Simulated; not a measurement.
# C4Hf4, PBE: a self-consistent calculation at fixed positions

Program: an electronic-structure code (development build), plane waves with its own PAW datasets. The cell is strained, with displaced atoms. It was generated, and needn't be a real material.

## Input

Lengths are in Å, energies in eV and positions fractional. Keys for the starting density, mixing and convergence are left out.

```yaml
crystal:
  lattice:
    - [-4.79735, -0.050156, 0.012885]
    - [-0.012885, 0.029851, 4.5841]
    - [2.442388, 4.579678, 2.315458]
  atoms:
    - { symbol: C, position: [0.990709, 0.00858, 0.993133] }
    - { symbol: C, position: [0.494336, 0.511346, 0.001995] }
    - { symbol: C, position: [0.752974, 0.756278, 0.500201] }
    - { symbol: C, position: [0.240816, 0.253694, 0.499408] }
    - { symbol: Hf, position: [0.75372, 0.250244, 0.504511] }
    - { symbol: Hf, position: [0.260172, 0.747005, 0.513131] }
    - { symbol: Hf, position: [0.985572, 0.510976, 0.989915] }
    - { symbol: Hf, position: [0.49401, 0.011455, 0.989797] }
kpoints:
  mp_grid: { grid: [4, 5, 4], shift: [0.0, 0.0, 0.0] }
magnetization:
  spin_polarized: false
scf:
  occupations: { method: fermi_dirac }
  lower_state_search: "off"
hamiltonian:
  pseudopotentials: { kind: paw }
  xc: pbe
basis:
  ecutwfc: 420
```

## Result

- Free energy: -63896.2207 eV per cell, -7987.0276 eV per atom (its zero depends on the PAW datasets)
- Energy extrapolated to zero smearing: -63896.2007 eV per cell
- Valence electrons: 120
- k-points at the start of the run: 42
- Spin: not polarised

Electrons near each atom are the smooth valence density's integral over a sphere (radii in Å: C 1.06, Hf 1.40). The spheres may overlap, only waves up to 11 Å⁻¹ are summed, and the values aren't ionic charges.

| Atom | Electrons |
|---|---|
| C 1 | 3.90 |
| C 2 | 3.93 |
| C 3 | 3.91 |
| C 4 | 3.92 |
| Hf 5 | 24.33 |
| Hf 6 | 24.29 |
| Hf 7 | 24.31 |
| Hf 8 | 24.31 |

Long-wave Fourier components of the smooth valence density, as its integral over the cell times exp(-iG·r), in electrons:

| h k l | d, Å | Re | Im |
|---|---|---|---|
| 0 0 1 | 4.539 | -0.01 | 5.21 |
| 1 0 -1 | 4.279 | -0.52 | 1.01 |
| 1 0 0 | 4.204 | -0.67 | 1.22 |
| 0 1 1 | 4.114 | -0.76 | 0.22 |
| 0 1 0 | 4.070 | -0.37 | -0.01 |
| 1 1 0 | 3.323 | -0.01 | -1.09 |
| 1 -1 -1 | 3.304 | 0.09 | -2.27 |
| 1 -1 -2 | 2.703 | -56.0 | -1.57 |
| 1 1 -1 | 2.688 | -55.7 | 1.41 |
| 1 1 1 | 2.675 | -55.4 | 1.01 |
| 1 -1 0 | 2.641 | -54.8 | -1.92 |
| 1 0 -2 | 2.584 | 1.25 | 0.74 |
| 0 1 2 | 2.541 | 1.40 | 0.09 |
| 1 0 1 | 2.535 | 1.17 | 0.81 |

This state isn't known to be the ground state.
